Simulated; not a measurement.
# I6Sn2Te, BLYP: a self-consistent calculation at fixed positions

Program: an electronic-structure code (development build), plane waves with its own PAW datasets. The cell is a known structure type with other elements put in, at an estimated volume. It was generated, and needn't be a real material.

## Input

Lengths are in Å, energies in eV and positions fractional. Keys for the starting density, mixing and convergence are left out.

```yaml
crystal:
  lattice:
    - [0.0, 5.600346, 5.600346]
    - [5.600346, 0.0, 5.600346]
    - [5.600346, 5.600346, 0.0]
  atoms:
    - { symbol: I, position: [0.75, 0.25, 0.25] }
    - { symbol: I, position: [0.25, 0.75, 0.25] }
    - { symbol: I, position: [0.25, 0.75, 0.75] }
    - { symbol: I, position: [0.75, 0.25, 0.75] }
    - { symbol: I, position: [0.25, 0.25, 0.75] }
    - { symbol: I, position: [0.75, 0.75, 0.25] }
    - { symbol: Sn, position: [0.25, 0.25, 0.25] }
    - { symbol: Sn, position: [0.75, 0.75, 0.75] }
    - { symbol: Te, position: [0.0, 0.0, 0.0] }
kpoints:
  mp_grid: { grid: [3, 3, 3], shift: [0.0, 0.0, 0.0] }
magnetization:
  spin_polarized: false
scf:
  occupations: { method: fermi_dirac }
  lower_state_search: "off"
hamiltonian:
  pseudopotentials: { kind: paw }
  xc: blyp
basis:
  ecutwfc: 420
```

## Result

- Free energy: -64260.4122 eV per cell, -7140.0458 eV per atom (its zero depends on the PAW datasets)
- Energy extrapolated to zero smearing: -64260.2478 eV per cell
- Valence electrons: 146
- k-points at the start of the run: 4
- Spin: not polarised

Electrons near each atom are the smooth valence density's integral over a sphere (radii in Å: I 1.40, Sn 1.40, Te 1.40). The spheres may overlap, only waves up to 11 Å⁻¹ are summed, and the values aren't ionic charges.

| Atom | Electrons |
|---|---|
| I 1 | 15.11 |
| I 2 | 15.11 |
| I 3 | 15.11 |
| I 4 | 15.11 |
| I 5 | 15.11 |
| I 6 | 15.11 |
| Sn 7 | 11.88 |
| Sn 8 | 11.88 |
| Te 9 | 14.10 |

Long-wave Fourier components of the smooth valence density, as its integral over the cell times exp(-iG·r), in electrons:

| h k l | d, Å | Re | Im |
|---|---|---|---|
| 0 0 1 | 6.467 | 13.8 | 0.00 |
| 0 1 0 | 6.467 | 13.8 | 0.00 |
| 1 0 0 | 6.467 | 13.8 | 0.00 |
| 1 1 1 | 6.467 | 13.8 | 0.00 |
| 0 1 1 | 5.600 | 18.9 | 0.00 |
| 1 0 1 | 5.600 | 18.9 | 0.00 |
| 1 1 0 | 5.600 | 18.9 | 0.00 |
| 1 2 1 | 3.960 | 6.01 | 0.00 |
| 2 1 1 | 3.960 | 6.01 | 0.00 |
| 0 1 -1 | 3.960 | 6.01 | 0.00 |
| 1 0 -1 | 3.960 | 6.01 | 0.00 |
| 1 1 2 | 3.960 | 6.01 | 0.00 |
| 1 -1 0 | 3.960 | 6.01 | 0.00 |
| 0 1 2 | 3.377 | 10.2 | 0.00 |

This state isn't known to be the ground state.
